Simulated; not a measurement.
# Fe2Br6, a composed functional: a self-consistent calculation at fixed positions

Program: an electronic-structure code (development build), plane waves with its own PAW datasets. The cell is a known structure type with other elements put in, then strained and with its atoms displaced. It was generated, and needn't be a real material.

## Input

Lengths are in Å, energies in eV and positions fractional. Keys for the starting density, mixing and convergence are left out.

```yaml
crystal:
  lattice:
    - [0.086063, -3.311706, 5.093045]
    - [2.491147, -2.090305, -5.091038]
    - [6.752342, 0.057996, 0.156463]
  atoms:
    - { symbol: Fe, position: [0.682288, 0.331024, 0.004911] }
    - { symbol: Fe, position: [0.288465, 0.663305, 0.015835] }
    - { symbol: Br, position: [0.555168, 0.464267, 0.254083] }
    - { symbol: Br, position: [0.304036, 0.870595, 0.228861] }
    - { symbol: Br, position: [0.915266, 0.09627, 0.214254] }
    - { symbol: Br, position: [0.339675, 0.453724, 0.796593] }
    - { symbol: Br, position: [0.760461, 0.138718, 0.798275] }
    - { symbol: Br, position: [0.086026, 0.797177, 0.795223] }
kpoints:
  mp_grid: { grid: [4, 4, 3], shift: [0.0, 0.5, 0.5] }
magnetization:
  spin_polarized: false
scf:
  occupations: { method: fermi_dirac }
  lower_state_search: "off"
hamiltonian:
  pseudopotentials: { kind: paw }
  xc: { exchange: r2scan, correlation: pbe }
basis:
  ecutwfc: 500
```

## Result

- Free energy: -25725.8164 eV per cell, -3215.7271 eV per atom (its zero depends on the PAW datasets)
- Energy extrapolated to zero smearing: -25725.6576 eV per cell
- Valence electrons: 74
- k-points at the start of the run: 24
- Spin: not polarised

Electrons near each atom are the smooth valence density's integral over a sphere (radii in Å: Fe 1.40, Br 1.40). The spheres may overlap, only waves up to 11 Å⁻¹ are summed, and the values aren't ionic charges.

| Atom | Electrons |
|---|---|
| Fe 1 | 15.81 |
| Fe 2 | 15.95 |
| Br 3 | 6.13 |
| Br 4 | 6.30 |
| Br 5 | 6.09 |
| Br 6 | 6.14 |
| Br 7 | 6.19 |
| Br 8 | 6.33 |

Long-wave Fourier components of the smooth valence density, as its integral over the cell times exp(-iG·r), in electrons:

| h k l | d, Å | Re | Im |
|---|---|---|---|
| 0 0 1 | 5.955 | 35.4 | -2.42 |
| 1 -1 0 | 5.125 | -17.4 | 0.44 |
| 1 0 0 | 4.997 | -9.22 | -3.05 |
| 0 1 1 | 4.917 | -11.4 | -2.36 |
| 0 1 0 | 4.577 | -11.2 | -1.06 |
| 1 0 1 | 4.525 | -7.13 | 2.93 |
| 1 -1 -1 | 4.423 | -16.5 | 1.33 |
| 1 -1 1 | 3.504 | -17.3 | -1.19 |
| 1 0 -1 | 3.377 | -6.89 | -4.24 |
| 0 1 2 | 3.308 | -11.6 | -0.40 |
| 2 -1 0 | 3.035 | 15.0 | 4.69 |
| 1 -2 -1 | 3.015 | 11.7 | 5.74 |
| 0 1 -1 | 3.008 | -11.2 | 0.39 |
| 1 1 1 | 2.992 | 15.6 | 0.60 |

This state isn't known to be the ground state.
